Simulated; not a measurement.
# In2Dy2AlBTmRh3, a composed functional: a self-consistent calculation at fixed positions

Program: an electronic-structure code (development build), plane waves with its own PAW datasets. The cell is a stack of two films. It was generated, and needn't be a real material.

## Input

Lengths are in Å, energies in eV and positions fractional. Keys for the starting density, mixing and convergence are left out.

```yaml
crystal:
  lattice:
    - [5.098418, -0.024939, 0.08174]
    - [-0.815219, 4.101086, -0.012967]
    - [0.159296, -0.000531, 10.052746]
  atoms:
    - { symbol: In, position: [0.218985, 0.905525, 0.132378] }
    - { symbol: In, position: [0.859361, 0.729563, 0.476923] }
    - { symbol: Dy, position: [0.643874, 0.617299, 0.129605] }
    - { symbol: Dy, position: [0.437351, 0.993535, 0.483543] }
    - { symbol: Al, position: [0.025366, 0.317049, 0.299725] }
    - { symbol: B, position: [0.348408, 0.632497, 0.877533] }
    - { symbol: Tm, position: [0.853057, 0.1407, 0.710025] }
    - { symbol: Rh, position: [0.371631, 0.627277, 0.704562] }
    - { symbol: Rh, position: [0.846733, 0.632019, 0.884958] }
    - { symbol: Rh, position: [0.344962, 0.118264, 0.889241] }
kpoints:
  mp_grid: { grid: [4, 5, 2], shift: [0.0, 0.5, 0.0] }
magnetization:
  spin_polarized: false
scf:
  occupations: { method: fermi_dirac }
  lower_state_search: "off"
hamiltonian:
  pseudopotentials: { kind: paw }
  xc: { exchange: { pbe: 0.69, slater: 0.31 }, correlation: pbe }
basis:
  ecutwfc: 420
```

## Result

- Free energy: -64637.0231 eV per cell, -6463.7023 eV per atom (its zero depends on the PAW datasets)
- Energy extrapolated to zero smearing: -64636.0240 eV per cell
- Valence electrons: 146
- k-points at the start of the run: 22
- Spin: not polarised

Electrons near each atom are the smooth valence density's integral over a sphere (radii in Å: In 1.40, Dy 1.40, Al 1.40, B 1.15, Tm 1.40, Rh 1.40). The spheres may overlap, only waves up to 11 Å⁻¹ are summed, and the values aren't ionic charges.

| Atom | Electrons |
|---|---|
| In 1 | 11.69 |
| In 2 | 11.71 |
| Dy 3 | 18.02 |
| Dy 4 | 18.06 |
| Al 5 | 1.98 |
| B 6 | 3.51 |
| Tm 7 | 21.00 |
| Rh 8 | 16.59 |
| Rh 9 | 16.18 |
| Rh 10 | 16.41 |

Long-wave Fourier components of the smooth valence density, as its integral over the cell times exp(-iG·r), in electrons:

| h k l | d, Å | Re | Im |
|---|---|---|---|
| 0 0 1 | 10.049 | 6.13 | 31.0 |
| 0 0 2 | 5.024 | -1.92 | -6.12 |
| 1 0 0 | 4.994 | -14.3 | 7.61 |
| 1 0 1 | 4.529 | -0.66 | 4.25 |
| 1 0 -1 | 4.417 | 3.38 | -8.22 |
| 0 1 0 | 4.097 | 12.0 | 21.9 |
| 0 1 1 | 3.794 | -1.84 | 6.54 |
| 0 1 -1 | 3.794 | -30.3 | -0.23 |
| 1 0 2 | 3.599 | -5.21 | 1.42 |
| 1 -1 0 | 3.532 | 2.63 | -13.8 |
| 1 0 -2 | 3.488 | -15.2 | -8.94 |
| 1 -1 1 | 3.356 | -2.78 | -28.2 |
| 0 0 3 | 3.350 | -29.9 | -19.8 |
| 1 -1 -1 | 3.310 | 39.0 | -11.4 |

This state isn't known to be the ground state.
